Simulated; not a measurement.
# Fe2K2S4, r2SCAN: a self-consistent calculation at fixed positions

Program: an electronic-structure code (development build), plane waves with its own PAW datasets. The cell matches entry 1008695 of the Crystallography Open Database, at 1.018 times its volume per atom.

## Input

Lengths are in Å, energies in eV and positions fractional. Keys for the starting density, mixing and convergence are left out.

```yaml
crystal:
  lattice:
    - [3.56212237, 5.69828922, 0.0]
    - [3.56212237, -5.69828922, 0.0]
    - [2.1411665, 0.0, -4.99571315]
  atoms:
    - { symbol: Fe, position: [0.002, 0.998, 0.75] }
    - { symbol: Fe, position: [0.998, 0.002, 0.25] }
    - { symbol: K, position: [0.359, 0.641, 0.75] }
    - { symbol: K, position: [0.641, 0.359, 0.25] }
    - { symbol: S, position: [0.295, 0.077, 0.877] }
    - { symbol: S, position: [0.923, 0.705, 0.623] }
    - { symbol: S, position: [0.705, 0.923, 0.123] }
    - { symbol: S, position: [0.077, 0.295, 0.377] }
kpoints:
  mp_grid: { grid: [3, 3, 4], shift: [0.0, 0.0, 0.5] }
magnetization:
  spin_polarized: true
scf:
  occupations: { method: fermi_dirac }
hamiltonian:
  pseudopotentials: { kind: paw }
  xc: r2scan
basis:
  ecutwfc: 500
```

## Result

- Free energy: -15687.9262 eV per cell, -1960.9908 eV per atom (its zero depends on the PAW datasets)
- Energy extrapolated to zero smearing: -15687.9255 eV per cell
- Valence electrons: 74
- k-points at the start of the run: 18 (the crystal's symmetry wasn't imposed)
- Spin: collinear
- Total spin moment of the cell: about 0.0 μB

Electrons near each atom are the smooth valence density's integral over a sphere (radii in Å: Fe 1.40, K 1.40, S 1.32). The spheres may overlap, only waves up to 11 Å⁻¹ are summed, and the values aren't ionic charges. The spin moments are the program's own, from other spheres that don't overlap.

| Atom | Electrons | Spin moment, μB |
|---|---|---|
| Fe 1 | 16.01 | -3.12 |
| Fe 2 | 16.01 | 3.12 |
| K 3 | 7.81 | 0.00 |
| K 4 | 7.81 | 0.00 |
| S 5 | 5.47 | -0.04 |
| S 6 | 5.47 | -0.04 |
| S 7 | 5.47 | 0.04 |
| S 8 | 5.47 | 0.04 |

Long-wave Fourier components of the smooth valence density, as its integral over the cell times exp(-iG·r), in electrons:

| h k l | d, Å | Re | Im |
|---|---|---|---|
| 1 -1 0 | 5.698 | 29.5 | 0.00 |
| 0 1 0 | 5.678 | 25.1 | 0.00 |
| 1 0 0 | 5.678 | 25.1 | 0.00 |
| 0 1 1 | 4.612 | -6.43 | 0.00 |
| 1 0 1 | 4.612 | 6.43 | 0.00 |
| 1 -1 1 | 3.756 | -1.09 | 0.00 |
| 1 -1 -1 | 3.756 | 1.09 | 0.00 |
| 1 -2 0 | 3.286 | 31.0 | 0.00 |
| 2 -1 0 | 3.286 | 31.0 | 0.00 |
| 1 1 0 | 3.274 | 26.2 | 0.00 |
| 0 1 -1 | 3.241 | 15.8 | 0.00 |
| 1 0 -1 | 3.241 | -15.8 | 0.00 |
| 1 -2 -1 | 3.034 | -2.01 | 0.00 |
| 2 -1 1 | 3.034 | 2.01 | 0.00 |

This state isn't known to be the ground state.
